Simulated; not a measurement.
# La4O4Se3, PBE: a self-consistent calculation at fixed positions

Program: an electronic-structure code (development build), plane waves with its own PAW datasets. The cell is strained, with displaced atoms. It was generated, and needn't be a real material.

## Input

Lengths are in Å, energies in eV and positions fractional. Keys for the starting density, mixing and convergence are left out.

```yaml
crystal:
  lattice:
    - [-0.028321, -0.041993, 4.207011]
    - [0.019397, -8.891154, 0.087958]
    - [6.533844, -0.035936, 2.057816]
  atoms:
    - { symbol: La, position: [0.973365, 0.48771, 0.028603] }
    - { symbol: O, position: [0.390843, 0.492422, 0.26186] }
    - { symbol: Se, position: [0.690256, 0.996977, 0.617172] }
    - { symbol: Se, position: [0.633898, 0.661835, 0.704845] }
    - { symbol: Se, position: [0.676281, 0.350878, 0.710392] }
    - { symbol: La, position: [0.34607, 0.767829, 0.352749] }
    - { symbol: La, position: [0.30526, 0.229125, 0.390721] }
    - { symbol: La, position: [0.000383, 0.006667, 0.99762] }
    - { symbol: O, position: [0.898538, 0.757967, 0.183419] }
    - { symbol: O, position: [0.902649, 0.242049, 0.183545] }
    - { symbol: O, position: [0.457617, 0.998111, 0.169614] }
kpoints:
  mp_grid: { grid: [5, 2, 3], shift: [0.0, 0.0, 0.5] }
magnetization:
  spin_polarized: false
scf:
  occupations: { method: fermi_dirac }
  lower_state_search: "off"
hamiltonian:
  pseudopotentials: { kind: paw }
  xc: pbe
basis:
  ecutwfc: 420
```

## Result

- Free energy: -43697.7609 eV per cell, -3972.5237 eV per atom (its zero depends on the PAW datasets)
- Energy extrapolated to zero smearing: -43697.7565 eV per cell
- Valence electrons: 116
- k-points at the start of the run: 16
- Spin: not polarised

Electrons near each atom are the smooth valence density's integral over a sphere (radii in Å: La 1.40, O 0.95, Se 1.40). The spheres may overlap, only waves up to 11 Å⁻¹ are summed, and the values aren't ionic charges.

| Atom | Electrons |
|---|---|
| La 1 | 8.13 |
| O 2 | 5.59 |
| Se 3 | 15.01 |
| Se 4 | 14.87 |
| Se 5 | 14.96 |
| La 6 | 8.25 |
| La 7 | 8.16 |
| La 8 | 8.23 |
| O 9 | 5.65 |
| O 10 | 5.65 |
| O 11 | 5.69 |

Long-wave Fourier components of the smooth valence density, as the integral over the cell of the density times exp(-iG·r), in electrons:

| h k l | d, Å | Re | Im |
|---|---|---|---|
| 0 1 0 | 8.890 | 1.11 | -0.32 |
| 0 0 1 | 6.548 | -6.39 | 3.04 |
| 0 1 1 | 5.284 | -3.77 | -5.66 |
| 0 1 -1 | 5.260 | -4.33 | 5.01 |
| 0 2 0 | 4.445 | 3.74 | 2.16 |
| 1 0 0 | 4.021 | -13.1 | 24.7 |
| 1 0 1 | 3.989 | -10.5 | -17.0 |
| 1 1 0 | 3.688 | 2.05 | -4.09 |
| 0 2 1 | 3.686 | 8.84 | 6.47 |
| 0 2 -1 | 3.670 | 9.35 | -5.22 |
| 1 1 1 | 3.667 | 6.50 | 0.75 |
| 1 -1 0 | 3.639 | 1.85 | 4.67 |
| 1 -1 1 | 3.612 | 1.42 | -2.28 |
| 0 0 2 | 3.274 | -23.7 | -26.0 |

This state isn't known to be the ground state.
